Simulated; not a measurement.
# Si2Au2Yb2, r2SCAN: a self-consistent calculation at fixed positions

Program: an electronic-structure code (development build), plane waves with its own PAW datasets. The cell is disordered. It was generated, and needn't be a real material.

## Input

Lengths are in Å, energies in eV and positions fractional. Keys for the starting density, mixing and convergence are left out.

```yaml
crystal:
  lattice:
    - [5.416838, -0.201213, -0.256314]
    - [0.276153, 4.55024, 1.179979]
    - [-0.037144, 0.35041, 4.845602]
  atoms:
    - { symbol: Si, position: [0.418598, 0.246957, 0.250047] }
    - { symbol: Si, position: [0.420324, 0.529191, 0.777874] }
    - { symbol: Au, position: [0.677979, 0.583227, 0.389096] }
    - { symbol: Au, position: [0.042631, 0.343535, 0.736392] }
    - { symbol: Yb, position: [0.600134, 0.006793, 0.816872] }
    - { symbol: Yb, position: [0.948653, 0.094475, 0.309078] }
kpoints:
  mp_grid: { grid: [4, 4, 4], shift: [0.5, 0.0, 0.5] }
magnetization:
  spin_polarized: false
scf:
  occupations: { method: fermi_dirac }
  lower_state_search: standard
hamiltonian:
  pseudopotentials: { kind: paw }
  xc: r2scan
basis:
  ecutwfc: 500
```

## Result

- Free energy: -55215.8454 eV per cell, -9202.6409 eV per atom (its zero depends on the PAW datasets)
- Energy extrapolated to zero smearing: -55215.7571 eV per cell
- Valence electrons: 94
- k-points at the start of the run: 32
- Spin: not polarised

Electrons near each atom are the smooth valence density's integral over a sphere (radii in Å: Si 1.40, Au 1.40, Yb 1.40). The spheres may overlap, only waves up to 11 Å⁻¹ are summed, and the values aren't ionic charges.

| Atom | Electrons |
|---|---|
| Si 1 | 3.70 |
| Si 2 | 4.02 |
| Au 3 | 18.34 |
| Au 4 | 18.23 |
| Yb 5 | 22.43 |
| Yb 6 | 22.32 |

Long-wave Fourier components of the smooth valence density, as its integral over the cell times exp(-iG·r), in electrons:

| h k l | d, Å | Re | Im |
|---|---|---|---|
| 1 0 0 | 5.415 | 6.60 | 26.5 |
| 0 0 1 | 4.595 | -11.7 | 5.01 |
| 0 1 0 | 4.460 | 12.4 | -18.8 |
| 0 1 1 | 3.882 | 16.6 | 0.00 |
| 1 0 -1 | 3.620 | -16.1 | 5.80 |
| 1 1 0 | 3.496 | -7.00 | -13.7 |
| 1 0 1 | 3.397 | -2.16 | -19.1 |
| 1 -1 0 | 3.392 | 4.48 | 28.3 |
| 1 -1 -1 | 3.197 | -2.83 | 36.1 |
| 1 1 1 | 3.115 | -22.4 | -17.8 |
| 0 1 -1 | 2.785 | 5.21 | -1.76 |
| 2 0 0 | 2.708 | 20.5 | -17.9 |
| 1 1 -1 | 2.538 | 3.02 | 43.1 |
| 1 -1 1 | 2.420 | -22.9 | -24.2 |

This state isn't known to be the ground state.
